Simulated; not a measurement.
# O6CoReSr2, PBEsol +U: a self-consistent calculation at fixed positions

Program: an electronic-structure code (development build), plane waves with its own PAW datasets. The cell matches entry 4031263 of the Crystallography Open Database, at 1.036 times its volume per atom.

## Input

Lengths are in Å, energies in eV and positions fractional. Keys for the starting density, mixing and convergence are left out.

```yaml
crystal:
  lattice:
    - [0.0, 5.628351, 0.0]
    - [5.628351, 0.0, 0.0]
    - [2.814175, 2.814175, -4.022433]
  atoms:
    - { symbol: O, position: [0.2282, 0.2897, 0.0] }
    - { symbol: O, position: [0.2897, 0.7718, 0.0] }
    - { symbol: O, position: [0.7718, 0.7103, 0.0] }
    - { symbol: O, position: [0.7103, 0.2282, 0.0] }
    - { symbol: Co, position: [0.0, 0.0, 0.0] }
    - { symbol: Re, position: [0.5, 0.5, 0.0] }
    - { symbol: Sr, position: [0.75, 0.25, 0.5] }
    - { symbol: Sr, position: [0.25, 0.75, 0.5] }
    - { symbol: O, position: [0.2575, 0.2575, 0.485] }
    - { symbol: O, position: [0.7425, 0.7425, 0.515] }
kpoints:
  mp_grid: { grid: [4, 4, 5], shift: [0.0, 0.0, 0.5] }
magnetization:
  spin_polarized: true
scf:
  occupations: { method: fermi_dirac, width: 0.1137 }
hamiltonian:
  pseudopotentials: { kind: paw }
  xc: pbesol
  hubbard:
    projectors: all-electron-ortho-atomic
    sites:
      - { species: Co, l: d, u: 3.97, j: 0.93 }
      - { species: Re, l: d, u: 1.33, j: 0.9 }
    double_counting: amf
basis:
  ecutwfc: 420
```

## Result

- Free energy: -26187.2012 eV per cell, -2618.7201 eV per atom (its zero depends on the PAW datasets)
- Energy extrapolated to zero smearing: -26187.1257 eV per cell
- Valence electrons: 88
- k-points at the start of the run: 42
- Spin: collinear
- Total spin moment of the cell: about -2.0 μB

Electrons near each atom are the smooth valence density's integral over a sphere (radii in Å: O 0.95, Co 1.39, Re 1.40, Sr 1.40). The spheres may overlap, only waves up to 11 Å⁻¹ are summed, and the values aren't ionic charges. The spin moments are the program's own, from other spheres that don't overlap.

| Atom | Electrons | Spin moment, μB |
|---|---|---|
| O 1 | 5.70 | -0.04 |
| O 2 | 5.70 | -0.03 |
| O 3 | 5.70 | -0.04 |
| O 4 | 5.70 | -0.03 |
| Co 5 | 16.56 | -0.89 |
| Re 6 | 14.53 | -0.42 |
| Sr 7 | 8.01 | 0.00 |
| Sr 8 | 8.01 | 0.00 |
| O 9 | 5.70 | -0.04 |
| O 10 | 5.70 | -0.04 |

Long-wave Fourier components of the smooth valence density, as its integral over the cell times exp(-iG·r), in electrons:

| h k l | d, Å | Re | Im |
|---|---|---|---|
| 0 1 0 | 4.612 | 1.80 | 0.00 |
| 0 1 1 | 4.612 | 1.80 | 0.00 |
| 1 0 0 | 4.612 | 1.81 | 0.00 |
| 1 0 1 | 4.612 | 1.80 | 0.00 |
| 0 0 1 | 4.022 | 22.2 | 0.00 |
| 1 1 1 | 3.980 | 21.4 | 0.00 |
| 1 -1 0 | 3.980 | 21.4 | 0.00 |
| 1 1 0 | 2.829 | 19.0 | 0.00 |
| 1 1 2 | 2.829 | 18.9 | 0.00 |
| 1 -1 1 | 2.829 | 18.9 | 0.00 |
| 1 -1 -1 | 2.829 | 19.0 | 0.00 |
| 0 2 1 | 2.814 | 20.8 | 0.00 |
| 2 0 1 | 2.814 | 20.8 | 0.00 |
| 0 1 2 | 2.421 | 5.06 | 0.00 |

This state isn't known to be the ground state.
